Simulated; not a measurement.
# Pb3Ho, r2SCAN: a self-consistent calculation at fixed positions

Program: an electronic-structure code (development build), plane waves with its own PAW datasets. The cell is strained, with displaced atoms. It was generated, and needn't be a real material.

## Input

Lengths are in Å, energies in eV and positions fractional. Keys for the starting density, mixing and convergence are left out.

```yaml
crystal:
  lattice:
    - [4.712066, 0.112086, -0.032582]
    - [0.112086, 4.976299, -0.076927]
    - [-0.032582, -0.076927, 4.801323]
  atoms:
    - { symbol: Pb, position: [0.026531, 0.489, 0.493686] }
    - { symbol: Pb, position: [0.496332, 0.989664, 0.495336] }
    - { symbol: Pb, position: [0.492756, 0.498615, 0.991824] }
    - { symbol: Ho, position: [0.984627, 0.048816, 0.99939] }
kpoints:
  mp_grid: { grid: [4, 4, 4], shift: [0.5, 0.0, 0.5] }
magnetization:
  spin_polarized: false
scf:
  occupations: { method: fermi_dirac }
  lower_state_search: standard
hamiltonian:
  pseudopotentials: { kind: paw }
  xc: r2scan
basis:
  ecutwfc: 500
```

## Result

- Free energy: -47092.1306 eV per cell, -11773.0326 eV per atom (its zero depends on the PAW datasets)
- Energy extrapolated to zero smearing: -47091.9300 eV per cell
- Valence electrons: 63
- k-points at the start of the run: 32
- Spin: not polarised

Electrons near each atom are the smooth valence density's integral over a sphere (radii in Å: Pb 1.40, Ho 1.40). The spheres may overlap, only waves up to 11 Å⁻¹ are summed, and the values aren't ionic charges.

| Atom | Electrons |
|---|---|
| Pb 1 | 12.09 |
| Pb 2 | 12.08 |
| Pb 3 | 12.08 |
| Ho 4 | 18.89 |

Long-wave Fourier components of the smooth valence density, as its integral over the cell times exp(-iG·r), in electrons:

| h k l | d, Å | Re | Im |
|---|---|---|---|
| 0 1 0 | 4.970 | 5.72 | -5.40 |
| 0 0 1 | 4.799 | 6.47 | -0.13 |
| 1 0 0 | 4.708 | 6.24 | -0.82 |
| 0 1 -1 | 3.507 | 5.46 | -4.26 |
| 1 1 0 | 3.499 | 5.89 | -2.58 |
| 0 1 1 | 3.400 | 5.42 | -4.78 |
| 1 0 -1 | 3.382 | 6.24 | 3.08 |
| 1 -1 0 | 3.342 | 5.13 | 8.30 |
| 1 0 1 | 3.340 | 6.11 | 2.13 |
| 1 1 -1 | 2.870 | 34.2 | -3.35 |
| 1 1 1 | 2.786 | 33.2 | -1.52 |
| 1 -1 1 | 2.758 | 32.0 | 4.25 |
| 1 -1 -1 | 2.728 | 31.5 | 2.54 |
| 0 2 0 | 2.485 | 27.4 | -5.08 |

This state isn't known to be the ground state.
